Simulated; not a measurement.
# SO4, r2SCAN: a self-consistent calculation at fixed positions

Program: an electronic-structure code (development build), plane waves with its own PAW datasets. The cell is a crystal's, with a point defect. It was generated, and needn't be a real material.

## Input

Lengths are in Å, energies in eV and positions fractional. Keys for the starting density, mixing and convergence are left out.

```yaml
crystal:
  lattice:
    - [0.024837, 4.315843, -0.038523]
    - [4.565244, 0.024837, -0.087086]
    - [2.361955, 2.19994, -3.462197]
  atoms:
    - { symbol: S, position: [0.016909, 0.000146, 0.989603] }
    - { symbol: O, position: [0.366567, 0.015299, 0.736009] }
    - { symbol: O, position: [0.996363, 0.09932, 0.25791] }
    - { symbol: O, position: [0.885089, 0.246124, 0.746437] }
    - { symbol: O, position: [0.744308, 0.630617, 0.263717] }
kpoints:
  mp_grid: { grid: [5, 5, 5], shift: [0.0, 0.5, 0.0] }
magnetization:
  spin_polarized: false
scf:
  occupations: { method: fermi_dirac }
  lower_state_search: "off"
hamiltonian:
  pseudopotentials: { kind: paw }
  xc: r2scan
basis:
  ecutwfc: 500
```

## Result

- Free energy: -3171.2679 eV per cell, -634.2536 eV per atom (its zero depends on the PAW datasets)
- Energy extrapolated to zero smearing: -3171.1289 eV per cell
- Valence electrons: 30
- k-points at the start of the run: 63
- Spin: not polarised

Electrons near each atom are the smooth valence density's integral over a sphere (radii in Å: S 1.32, O 0.95). The spheres may overlap, only waves up to 11 Å⁻¹ are summed, and the values aren't ionic charges.

| Atom | Electrons |
|---|---|
| S 1 | 10.30 |
| O 2 | 5.96 |
| O 3 | 5.70 |
| O 4 | 5.77 |
| O 5 | 5.73 |

Long-wave Fourier components of the smooth valence density, as its integral over the cell times exp(-iG·r), in electrons:

| h k l | d, Å | Re | Im |
|---|---|---|---|
| 0 1 1 | 3.857 | 8.94 | 4.61 |
| 0 1 0 | 3.722 | 8.69 | -4.65 |
| 1 0 1 | 3.671 | 8.32 | -4.59 |
| 1 0 0 | 3.614 | 7.92 | 4.21 |
| 0 0 1 | 3.397 | 1.58 | 0.24 |
| 1 1 1 | 3.152 | 3.44 | -0.16 |
| 1 -1 0 | 3.119 | 3.80 | -0.69 |
| 1 1 2 | 2.357 | 1.21 | 9.91 |
| 1 -1 -1 | 2.313 | 1.13 | 9.94 |
| 1 -1 1 | 2.282 | 1.08 | -9.53 |
| 0 2 1 | 2.281 | -4.88 | -0.28 |
| 1 1 0 | 2.267 | 1.39 | -9.50 |
| 2 0 1 | 2.158 | -5.41 | -0.46 |
| 0 1 2 | 2.061 | -3.09 | 2.49 |

This state isn't known to be the ground state.
